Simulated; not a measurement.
# Ag3SI, r2SCAN: a self-consistent calculation at fixed positions

Program: an electronic-structure code (development build), plane waves with its own PAW datasets. The cell matches entry 1510007 of the Crystallography Open Database, at 1.037 times its volume per atom.

## Input

Lengths are in Å, energies in eV and positions fractional. Keys for the starting density, mixing and convergence are left out.

```yaml
crystal:
  lattice:
    - [4.926755, 0.0, 0.0]
    - [0.0, 4.926755, 0.0]
    - [0.0, 0.0, 4.926755]
  atoms:
    - { symbol: Ag, position: [0.53, 0.8895, 0.0175] }
    - { symbol: Ag, position: [0.0175, 0.53, 0.8895] }
    - { symbol: Ag, position: [0.8895, 0.0175, 0.53] }
    - { symbol: S, position: [0.0319, 0.0319, 0.0319] }
    - { symbol: I, position: [0.5, 0.5, 0.5] }
kpoints:
  mp_grid: { grid: [4, 4, 4], shift: [0.5, 0.5, 0.5] }
magnetization:
  spin_polarized: false
scf:
  occupations: { method: cold, width: 0.0373 }
  lower_state_search: "off"
hamiltonian:
  pseudopotentials: { kind: paw }
  xc: r2scan
basis:
  ecutwfc: 500
```

## Result

- Free energy: -31246.5134 eV per cell, -6249.3027 eV per atom (its zero depends on the PAW datasets)
- Energy extrapolated to zero smearing: -31246.5134 eV per cell
- Valence electrons: 80
- k-points at the start of the run: 12
- Spin: not polarised

Electrons near each atom are the smooth valence density's integral over a sphere (radii in Å: Ag 1.40, S 1.32, I 1.40). The spheres may overlap, only waves up to 11 Å⁻¹ are summed, and the values aren't ionic charges.

| Atom | Electrons |
|---|---|
| Ag 1 | 17.97 |
| Ag 2 | 17.97 |
| Ag 3 | 17.97 |
| S 4 | 5.40 |
| I 5 | 15.08 |

Long-wave Fourier components of the smooth valence density, as its integral over the cell times exp(-iG·r), in electrons:

| h k l | d, Å | Re | Im |
|---|---|---|---|
| 0 0 1 | 4.927 | 3.20 | 10.7 |
| 0 1 0 | 4.927 | 3.20 | 10.7 |
| 1 0 0 | 4.927 | 3.20 | 10.7 |
| 0 1 1 | 3.484 | 0.51 | 3.74 |
| 0 1 -1 | 3.484 | 1.59 | 19.7 |
| 1 0 1 | 3.484 | 0.51 | 3.74 |
| 1 0 -1 | 3.484 | 1.59 | -19.7 |
| 1 1 0 | 3.484 | 0.51 | 3.74 |
| 1 -1 0 | 3.484 | 1.59 | 19.7 |
| 1 1 1 | 2.845 | -41.4 | -15.4 |
| 1 1 -1 | 2.845 | -32.6 | -5.80 |
| 1 -1 1 | 2.845 | -32.6 | -5.80 |
| 1 -1 -1 | 2.845 | -32.6 | 5.80 |
| 0 0 2 | 2.463 | 32.3 | 3.60 |

This state isn't known to be the ground state.
